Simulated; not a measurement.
# In8Pd2, PBE: a self-consistent calculation at fixed positions

Program: an electronic-structure code (development build), plane waves with its own PAW datasets. The cell is a known structure type with other elements put in, at an estimated volume. It was generated, and needn't be a real material.

## Input

Lengths are in Å, energies in eV and positions fractional. Keys for the starting density, mixing and convergence are left out.

```yaml
crystal:
  lattice:
    - [-6.422595, 0.0, 0.0]
    - [0.0, -6.426343, 0.0]
    - [0.0, 3.213171, 5.772535]
  atoms:
    - { symbol: In, position: [0.8361, 0.7813, 0.2416] }
    - { symbol: In, position: [0.1639, 0.4603, 0.2416] }
    - { symbol: In, position: [0.6639, 0.2813, 0.2416] }
    - { symbol: In, position: [0.3361, 0.9603, 0.2416] }
    - { symbol: Pd, position: [0.0, 0.0, 0.0] }
    - { symbol: Pd, position: [0.5, 0.5, 0.0] }
    - { symbol: In, position: [0.6688, 0.6949, 0.7182] }
    - { symbol: In, position: [0.3312, 0.0233, 0.7182] }
    - { symbol: In, position: [0.8312, 0.1949, 0.7182] }
    - { symbol: In, position: [0.1688, 0.5233, 0.7182] }
kpoints:
  mp_grid: { grid: [3, 3, 3], shift: [0.5, 0.0, 0.5] }
magnetization:
  spin_polarized: false
scf:
  occupations: { method: methfessel_paxton, width: 0.1452 }
  lower_state_search: "off"
hamiltonian:
  pseudopotentials: { kind: paw }
  xc: pbe
basis:
  ecutwfc: 420
```

## Result

- Free energy: -58730.0745 eV per cell, -5873.0074 eV per atom (its zero depends on the PAW datasets)
- Energy extrapolated to zero smearing: -58730.0688 eV per cell
- Valence electrons: 140
- k-points at the start of the run: 8
- Spin: not polarised

Electrons near each atom are the smooth valence density's integral over a sphere (radii in Å: In 1.40, Pd 1.40). The spheres may overlap, only waves up to 11 Å⁻¹ are summed, and the values aren't ionic charges.

| Atom | Electrons |
|---|---|
| In 1 | 11.45 |
| In 2 | 11.45 |
| In 3 | 11.45 |
| In 4 | 11.45 |
| Pd 5 | 17.33 |
| Pd 6 | 17.33 |
| In 7 | 11.41 |
| In 8 | 11.41 |
| In 9 | 11.41 |
| In 10 | 11.41 |

Long-wave Fourier components of the smooth valence density, as its integral over the cell times exp(-iG·r), in electrons:

| h k l | d, Å | Re | Im |
|---|---|---|---|
| 0 0 1 | 5.772 | 25.4 | -0.83 |
| 1 1 -1 | 4.227 | 15.0 | 0.20 |
| 1 -1 1 | 4.227 | 15.0 | -0.20 |
| 1 1 0 | 4.227 | 15.0 | -0.20 |
| 1 -1 0 | 4.227 | 15.0 | 0.20 |
| 0 2 -1 | 3.213 | -4.23 | 0.00 |
| 2 0 0 | 3.211 | -7.01 | 0.00 |
| 1 1 -2 | 2.936 | 34.7 | -2.71 |
| 1 -1 2 | 2.936 | 34.7 | 2.71 |
| 1 1 1 | 2.936 | 34.7 | 2.71 |
| 1 -1 -1 | 2.936 | 34.7 | -2.71 |
| 0 0 2 | 2.886 | -33.2 | -14.4 |
| 1 2 -1 | 2.874 | 0.13 | 0.00 |
| 1 -2 1 | 2.874 | -0.13 | 0.00 |

This state isn't known to be the ground state.
